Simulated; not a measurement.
# Mn2Ba2Ge2, r2SCAN: a self-consistent calculation at fixed positions

Program: an electronic-structure code (development build), plane waves with its own PAW datasets. The cell matches entry 9008362 of the Crystallography Open Database, at 1.022 times its volume per atom.

## Input

Lengths are in Å, energies in eV and positions fractional. Keys for the starting density, mixing and convergence are left out.

```yaml
crystal:
  lattice:
    - [4.53326867, 0.0, 0.0]
    - [0.0, 4.53326867, 0.0]
    - [0.0, 0.0, 7.97855285]
  atoms:
    - { symbol: Mn, position: [0.0, 0.0, 0.0] }
    - { symbol: Mn, position: [0.5, 0.5, 0.0] }
    - { symbol: Ba, position: [0.5, 0.0, 0.668] }
    - { symbol: Ba, position: [0.0, 0.5, 0.332] }
    - { symbol: Ge, position: [0.5, 0.0, 0.1905] }
    - { symbol: Ge, position: [0.0, 0.5, 0.8095] }
kpoints:
  mp_grid: { grid: [4, 4, 3], shift: [0.0, 0.0, 0.5] }
magnetization:
  spin_polarized: false
scf:
  occupations: { method: fermi_dirac }
  lower_state_search: "off"
hamiltonian:
  pseudopotentials: { kind: paw }
  xc: r2scan
basis:
  ecutwfc: 500
```

## Result

- Free energy: -28340.6136 eV per cell, -4723.4356 eV per atom (its zero depends on the PAW datasets)
- Energy extrapolated to zero smearing: -28340.4281 eV per cell
- Valence electrons: 78
- k-points at the start of the run: 12
- Spin: not polarised

Electrons near each atom are the smooth valence density's integral over a sphere (radii in Å: Mn 1.40, Ba 1.40, Ge 1.40). The spheres may overlap, only waves up to 11 Å⁻¹ are summed, and the values aren't ionic charges.

| Atom | Electrons |
|---|---|
| Mn 1 | 14.09 |
| Mn 2 | 14.09 |
| Ba 3 | 7.37 |
| Ba 4 | 7.37 |
| Ge 5 | 12.88 |
| Ge 6 | 12.88 |

Long-wave Fourier components of the smooth valence density, as its integral over the cell times exp(-iG·r), in electrons:

| h k l | d, Å | Re | Im |
|---|---|---|---|
| 0 0 1 | 7.979 | 29.9 | 0.00 |
| 0 0 2 | 3.989 | 2.00 | 0.00 |
| 0 1 1 | 3.942 | 0.00 | -11.9 |
| 0 1 -1 | 3.942 | 0.00 | 11.9 |
| 1 0 1 | 3.942 | 0.00 | 11.9 |
| 1 0 -1 | 3.942 | 0.00 | -11.9 |
| 1 1 0 | 3.205 | -6.29 | 0.00 |
| 1 -1 0 | 3.205 | -6.29 | 0.00 |
| 0 1 2 | 2.995 | 0.00 | -18.9 |
| 0 1 -2 | 2.995 | 0.00 | 18.9 |
| 1 0 2 | 2.995 | 0.00 | 18.9 |
| 1 0 -2 | 2.995 | 0.00 | -18.9 |
| 1 1 1 | 2.974 | 17.1 | 0.00 |
| 1 1 -1 | 2.974 | 17.1 | 0.00 |

This state isn't known to be the ground state.
